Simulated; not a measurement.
# NaBr4, PBE: a self-consistent calculation at fixed positions

Program: an electronic-structure code (development build), plane waves with its own PAW datasets. The system is an isolated atom, molecule or cluster in a periodic box.

## Input

Lengths are in Å, energies in eV and positions fractional. Keys for the starting density, mixing and convergence are left out.

```yaml
crystal:
  lattice:
    - [14.414956, 0.0, 0.0]
    - [0.0, 15.731215, 0.0]
    - [0.0, 0.0, 15.871081]
  atoms:
    - { symbol: Na, position: [0.503030095, 0.496909363, 0.503548633] }
    - { symbol: Br, position: [0.556073743, 0.373251162, 0.387343607] }
    - { symbol: Br, position: [0.592666532, 0.416472766, 0.630038168] }
    - { symbol: Br, position: [0.444929017, 0.626748838, 0.613980363] }
    - { symbol: Br, position: [0.407333468, 0.579652705, 0.369961832] }
kpoints:
  mp_grid: { grid: [1, 1, 1], shift: [0.0, 0.0, 0.0] }
magnetization:
  spin_polarized: true
scf:
  occupations: { method: fermi_dirac }
hamiltonian:
  pseudopotentials: { kind: paw }
  xc: pbe
basis:
  ecutwfc: 420
```

## Result

- Free energy: -12618.7354 eV per cell, -2523.7471 eV per atom (its zero depends on the PAW datasets)
- Energy extrapolated to zero smearing: -12618.5471 eV per cell
- Valence electrons: 37
- k-points at the start of the run: 1
- Spin: collinear
- Total spin moment of the cell: about 3.0 μB

Electrons near each atom are the smooth valence density's integral over a sphere (radii in Å: Na 1.40, Br 1.40). The spheres may overlap, only waves up to 11 Å⁻¹ are summed, and the values aren't ionic charges. The spin moments are the program's own, from other spheres that don't overlap.

| Atom | Electrons | Spin moment, μB |
|---|---|---|
| Na 1 | 8.29 | 0.00 |
| Br 2 | 5.81 | 0.55 |
| Br 3 | 5.82 | 0.51 |
| Br 4 | 5.80 | 0.56 |
| Br 5 | 5.80 | 0.57 |

Long-wave Fourier components of the smooth valence density, as its integral over the cell times exp(-iG·r), in electrons:

| h k l | d, Å | Re | Im |
|---|---|---|---|
| 0 0 1 | 15.871 | -28.3 | 0.24 |
| 0 1 0 | 15.731 | -30.1 | -0.32 |
| 1 0 0 | 14.415 | -32.7 | 0.21 |
| 0 1 1 | 11.173 | 21.9 | 0.12 |
| 0 1 -1 | 11.173 | 24.8 | 0.46 |
| 1 0 1 | 10.671 | 23.0 | -0.45 |
| 1 0 -1 | 10.671 | 27.6 | 0.04 |
| 1 1 0 | 10.628 | 33.4 | 0.12 |
| 1 -1 0 | 10.628 | 19.9 | -0.42 |
| 1 1 1 | 8.831 | -21.4 | 0.13 |
| 1 1 -1 | 8.831 | -29.9 | -0.32 |
| 1 -1 1 | 8.831 | -15.6 | 0.55 |
| 1 -1 -1 | 8.831 | -17.0 | 0.29 |
| 0 0 2 | 7.936 | 9.27 | -0.40 |

This state isn't known to be the ground state.
